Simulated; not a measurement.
# Cs2Se2Na2Sb3CuHf2, PBE +U: a self-consistent calculation at fixed positions

Program: an electronic-structure code (development build), plane waves with its own PAW datasets. The cell is a stack of two films. It was generated, and needn't be a real material.

## Input

Lengths are in Å, energies in eV and positions fractional. Keys for the starting density, mixing and convergence are left out.

```yaml
crystal:
  lattice:
    - [7.821467, 0.065101, -0.054786]
    - [-0.034778, -4.389606, -0.144145]
    - [-0.063351, 0.312007, 9.426558]
  atoms:
    - { symbol: Cs, position: [0.331854, 0.805699, 0.417398] }
    - { symbol: Cs, position: [0.030675, 0.281963, 0.133778] }
    - { symbol: Se, position: [0.859436, 0.746865, 0.419075] }
    - { symbol: Se, position: [0.462972, 0.2515, 0.146349] }
    - { symbol: Na, position: [0.683892, 0.799778, 0.137673] }
    - { symbol: Na, position: [0.671523, 0.282439, 0.432051] }
    - { symbol: Sb, position: [0.797129, 0.002811, 0.693456] }
    - { symbol: Cu, position: [0.816102, 0.49878, 0.884299], spin: 1.0 }
    - { symbol: Hf, position: [0.067528, 0.442947, 0.685248] }
    - { symbol: Hf, position: [0.546523, 0.017717, 0.869773] }
    - { symbol: Sb, position: [0.406527, 0.484114, 0.679188] }
    - { symbol: Sb, position: [0.200701, 0.995504, 0.871698] }
kpoints:
  mp_grid: { grid: [3, 4, 2], shift: [0.5, 0.0, 0.0] }
magnetization:
  spin_polarized: true
scf:
  occupations: { method: fermi_dirac, width: 0.1499 }
hamiltonian:
  pseudopotentials: { kind: paw }
  xc: pbe
  hubbard:
    sites: [{ species: Cu, l: d, u_eff: 5.14 }]
    projectors: all-electron-ortho-atomic
basis:
  ecutwfc: 420
```

## Result

- Free energy: -82774.5481 eV per cell, -6897.8790 eV per atom (its zero depends on the PAW datasets)
- Energy extrapolated to zero smearing: -82774.3513 eV per cell
- Valence electrons: 184
- k-points at the start of the run: 14
- Spin: collinear, with every site's spin moment under 0.01 μB

Electrons near each atom are the smooth valence density's integral over a sphere (radii in Å: Cs 1.40, Se 1.40, Na 1.40, Sb 1.40, Cu 1.40, Hf 1.40). The spheres may overlap, only waves up to 11 Å⁻¹ are summed, and the values aren't ionic charges.

| Atom | Electrons |
|---|---|
| Cs 1 | 6.76 |
| Cs 2 | 6.74 |
| Se 3 | 15.04 |
| Se 4 | 15.03 |
| Na 5 | 8.41 |
| Na 6 | 8.46 |
| Sb 7 | 13.30 |
| Cu 8 | 18.44 |
| Hf 9 | 23.96 |
| Hf 10 | 24.01 |
| Sb 11 | 13.34 |
| Sb 12 | 13.27 |

Eigenvalues of the Hubbard occupation matrices (spin up; spin down):

- Cu 8 3d: 0.98 0.98 0.99 0.99 0.99; 0.98 0.98 0.99 0.99 0.99

Long-wave Fourier components of the smooth valence density, as its integral over the cell times exp(-iG·r), in electrons:

| h k l | d, Å | Re | Im |
|---|---|---|---|
| 0 0 1 | 9.411 | 11.8 | 49.6 |
| 1 0 0 | 7.820 | -5.93 | 21.5 |
| 1 0 -1 | 6.058 | -24.6 | -10.9 |
| 1 0 1 | 5.972 | -15.5 | 13.5 |
| 0 0 2 | 4.705 | -21.7 | 13.6 |
| 0 1 0 | 4.382 | -2.90 | -11.4 |
| 0 1 -1 | 4.077 | 12.2 | -6.77 |
| 1 0 -2 | 4.058 | 17.8 | 15.7 |
| 1 0 2 | 4.006 | -24.5 | 5.67 |
| 2 0 0 | 3.910 | 7.32 | 4.34 |
| 0 1 1 | 3.876 | 24.5 | -18.6 |
| 1 -1 0 | 3.851 | -17.0 | -7.08 |
| 1 1 0 | 3.795 | -40.9 | 14.9 |
| 2 0 -1 | 3.630 | -1.20 | -14.4 |

This state isn't known to be the ground state.
